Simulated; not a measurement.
# Te2Ti, a composed functional: a self-consistent calculation at fixed positions

Program: an electronic-structure code (development build), plane waves with its own PAW datasets. The cell is a crystal's, with a point defect. It was generated, and needn't be a real material.

## Input

Lengths are in Å, energies in eV and positions fractional. Keys for the starting density, mixing and convergence are left out.

```yaml
crystal:
  lattice:
    - [3.701382, 0.028841, 0.008283]
    - [-1.825714, 3.214233, -0.018637]
    - [0.014356, -0.029012, 6.451779]
  atoms:
    - { symbol: Te, position: [0.002513, 0.037743, 0.989207] }
    - { symbol: Ti, position: [0.262134, 0.613582, 0.264663] }
    - { symbol: Te, position: [0.686219, 0.301501, 0.770032] }
kpoints:
  mp_grid: { grid: [3, 3, 2], shift: [0, 0, 0] }
magnetization:
  spin_polarized: false
scf:
  occupations: { method: fermi_dirac }
hamiltonian:
  pseudopotentials: { kind: paw }
  xc: { exchange: pbe, correlation: pbe, exx: { coeff: 0.251 } }
basis:
  ecutwfc: 420
```

## Result

The hybrid ran on the mesh above. Its free energy and density were then corrected to a 6×6×3 mesh, by adding the change that a PBE run showed between the two meshes.

- Free energy: -16460.9384 eV per cell, -5486.9795 eV per atom (its zero depends on the PAW datasets)
- Valence electrons: 44
- k-points at the start of the run: 10
- Spin: not polarised

Electrons near each atom are the smooth valence density's integral over a sphere (radii in Å: Te 1.40, Ti 1.40). The spheres may overlap, only waves up to 11 Å⁻¹ are summed, and the values aren't ionic charges.

| Atom | Electrons |
|---|---|
| Te 1 | 14.65 |
| Ti 2 | 10.59 |
| Te 3 | 14.48 |

Long-wave Fourier components of the smooth valence density, as its integral over the cell times exp(-iG·r), in electrons:

| h k l | d, Å | Re | Im |
|---|---|---|---|
| 0 0 1 | 6.452 | 14.7 | 4.31 |
| 1 0 0 | 3.233 | 5.50 | 1.40 |
| 0 1 0 | 3.228 | 0.78 | -6.87 |
| 0 0 2 | 3.226 | -7.32 | 4.93 |
| 1 -1 0 | 3.190 | -2.30 | 1.64 |
| 0 1 -1 | 2.897 | -4.38 | -6.63 |
| 1 0 -1 | 2.891 | 23.8 | 3.80 |
| 1 0 1 | 2.889 | -6.60 | -0.92 |
| 0 1 1 | 2.877 | 21.8 | -0.60 |
| 1 -1 1 | 2.869 | 19.6 | -1.25 |
| 1 -1 -1 | 2.850 | -3.05 | 2.88 |
| 0 1 -2 | 2.292 | 12.0 | 1.55 |
| 1 0 -2 | 2.284 | 10.9 | -1.07 |
| 1 0 2 | 2.283 | 9.46 | -0.71 |

This state isn't known to be the ground state.
